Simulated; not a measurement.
# Y4Zn4Sb6, r2SCAN: a self-consistent calculation at fixed positions

Program: an electronic-structure code (development build), plane waves with its own PAW datasets. The cell is a known structure type with other elements put in, then strained and with its atoms displaced. It was generated, and needn't be a real material.

## Input

Lengths are in Å, energies in eV and positions fractional. Keys for the starting density, mixing and convergence are left out.

```yaml
crystal:
  lattice:
    - [-0.134606, 4.459077, -0.017275]
    - [8.179099, -2.483123, -0.13673]
    - [-0.85637, 2.298343, -9.571907]
  atoms:
    - { symbol: "Y", position: [0.274807, 0.872759, 0.331786] }
    - { symbol: "Y", position: [0.756711, 0.134088, 0.684886] }
    - { symbol: "Y", position: [0.383345, 0.741885, 0.960579] }
    - { symbol: "Y", position: [0.596691, 0.261064, 0.056712] }
    - { symbol: Zn, position: [0.063905, 0.769418, 0.672361] }
    - { symbol: Zn, position: [0.915053, 0.220499, 0.330374] }
    - { symbol: Zn, position: [0.453064, 0.484222, 0.658093] }
    - { symbol: Zn, position: [0.559758, 0.473875, 0.322557] }
    - { symbol: Sb, position: [0.082616, 0.0272, 0.883258] }
    - { symbol: Sb, position: [0.927382, 0.976218, 0.10608] }
    - { symbol: Sb, position: [0.075183, 0.483406, 0.210766] }
    - { symbol: Sb, position: [0.788772, 0.488369, 0.817734] }
    - { symbol: Sb, position: [0.443631, 0.218789, 0.448884] }
    - { symbol: Sb, position: [0.617703, 0.788642, 0.518251] }
kpoints:
  mp_grid: { grid: [4, 3, 2], shift: [0.5, 0.5, 0.5] }
magnetization:
  spin_polarized: false
scf:
  occupations: { method: fermi_dirac }
  lower_state_search: "off"
hamiltonian:
  pseudopotentials: { kind: paw }
  xc: r2scan
basis:
  ecutwfc: 500
```

## Result

- Free energy: -67738.2906 eV per cell, -4838.4493 eV per atom (its zero depends on the PAW datasets)
- Energy extrapolated to zero smearing: -67738.1838 eV per cell
- Valence electrons: 182
- k-points at the start of the run: 12
- Spin: not polarised

Electrons near each atom are the smooth valence density's integral over a sphere (radii in Å: Y 1.40, Zn 1.40, Sb 1.40). The spheres may overlap, only waves up to 11 Å⁻¹ are summed, and the values aren't ionic charges.

| Atom | Electrons |
|---|---|
| Y 1 | 8.87 |
| Y 2 | 8.85 |
| Y 3 | 8.78 |
| Y 4 | 8.88 |
| Zn 5 | 11.23 |
| Zn 6 | 11.75 |
| Zn 7 | 11.23 |
| Zn 8 | 11.58 |
| Sb 9 | 13.65 |
| Sb 10 | 13.65 |
| Sb 11 | 13.49 |
| Sb 12 | 13.33 |
| Sb 13 | 13.56 |
| Sb 14 | 13.32 |

Long-wave Fourier components of the smooth valence density, as its integral over the cell times exp(-iG·r), in electrons:

| h k l | d, Å | Re | Im |
|---|---|---|---|
| 0 0 1 | 9.576 | -8.67 | -4.11 |
| 0 1 0 | 8.085 | -1.25 | -6.01 |
| 0 1 -1 | 6.382 | 24.6 | -1.08 |
| 0 1 1 | 5.992 | -8.14 | 0.99 |
| 0 0 2 | 4.788 | -11.4 | 6.53 |
| 1 -1 1 | 4.277 | 10.8 | 6.55 |
| 0 1 -2 | 4.240 | 14.0 | 5.93 |
| 1 -1 0 | 4.228 | 8.13 | -9.34 |
| 1 0 0 | 4.135 | 0.64 | 10.1 |
| 1 0 1 | 4.122 | 20.4 | -3.22 |
| 0 2 0 | 4.043 | 8.14 | 8.55 |
| 0 1 2 | 4.009 | 39.5 | 6.88 |
| 0 2 -1 | 3.813 | 16.7 | -3.70 |
| 1 -1 2 | 3.646 | 29.4 | 2.31 |

This state isn't known to be the ground state.
